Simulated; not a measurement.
# Mn5Ru3Al3, a composed functional: a self-consistent calculation at fixed positions

Program: an electronic-structure code (development build), plane waves with its own PAW datasets. The cell is a stack of two films. It was generated, and needn't be a real material.

## Input

Lengths are in Å, energies in eV and positions fractional. Keys for the starting density, mixing and convergence are left out.

```yaml
crystal:
  lattice:
    - [2.854282, -0.053367, 0.016618]
    - [-0.39753, -2.682943, -0.032719]
    - [0.119133, 0.22179, 19.45817]
  atoms:
    - { symbol: Mn, position: [0.606056, 0.712809, 0.046126] }
    - { symbol: Mn, position: [0.047977, 0.225026, 0.131121] }
    - { symbol: Mn, position: [0.579487, 0.68583, 0.231321] }
    - { symbol: Mn, position: [0.021097, 0.257467, 0.329961] }
    - { symbol: Mn, position: [0.591634, 0.718228, 0.412618] }
    - { symbol: Ru, position: [0.592557, 0.276161, 0.600412] }
    - { symbol: Ru, position: [0.550664, 0.254326, 0.769234] }
    - { symbol: Ru, position: [0.599646, 0.345882, 0.941764] }
    - { symbol: Al, position: [0.098564, 0.891254, 0.501438] }
    - { symbol: Al, position: [0.111401, 0.832643, 0.676918] }
    - { symbol: Al, position: [0.1621, 0.834406, 0.849614] }
kpoints:
  mp_grid: { grid: [6, 7, 1], shift: [0.0, 0.5, 0.5] }
magnetization:
  spin_polarized: false
scf:
  occupations: { method: fermi_dirac }
  lower_state_search: "off"
hamiltonian:
  pseudopotentials: { kind: paw }
  xc:
    exchange: { pbe: { weight: 1.0, kappa: 1.004, mu: 0.2129 } }
    correlation: pbe
basis:
  ecutwfc: 420
```

## Result

- Free energy: -38731.1627 eV per cell, -3521.0148 eV per atom (its zero depends on the PAW datasets)
- Energy extrapolated to zero smearing: -38730.8909 eV per cell
- Valence electrons: 132
- k-points at the start of the run: 22
- Spin: not polarised

Electrons near each atom are the smooth valence density's integral over a sphere (radii in Å: Mn 1.40, Ru 1.40, Al 1.40). The spheres may overlap, only waves up to 11 Å⁻¹ are summed, and the values aren't ionic charges.

| Atom | Electrons |
|---|---|
| Mn 1 | 14.80 |
| Mn 2 | 14.54 |
| Mn 3 | 14.34 |
| Mn 4 | 14.60 |
| Mn 5 | 14.88 |
| Ru 6 | 15.56 |
| Ru 7 | 15.61 |
| Ru 8 | 15.33 |
| Al 9 | 2.62 |
| Al 10 | 3.02 |
| Al 11 | 3.02 |

Long-wave Fourier components of the smooth valence density, as its integral over the cell times exp(-iG·r), in electrons:

| h k l | d, Å | Re | Im |
|---|---|---|---|
| 0 0 1 | 19.453 | 7.65 | -15.0 |
| 0 0 2 | 9.727 | -2.87 | -0.95 |
| 0 0 3 | 6.484 | 12.0 | -5.82 |
| 0 0 4 | 4.863 | -6.95 | -5.34 |
| 0 0 5 | 3.891 | 18.9 | 12.1 |
| 0 0 6 | 3.242 | -27.7 | 13.4 |
| 1 0 0 | 2.831 | -28.5 | 24.5 |
| 1 0 1 | 2.805 | -2.77 | -13.8 |
| 1 0 -1 | 2.798 | -0.71 | 17.4 |
| 0 0 7 | 2.779 | -10.8 | -9.20 |
| 1 0 2 | 2.725 | -8.56 | 4.50 |
| 1 0 -2 | 2.712 | -5.48 | 8.53 |
| 0 1 0 | 2.689 | -12.8 | -15.1 |
| 0 1 -1 | 2.672 | -20.1 | -3.06 |

This state isn't known to be the ground state.
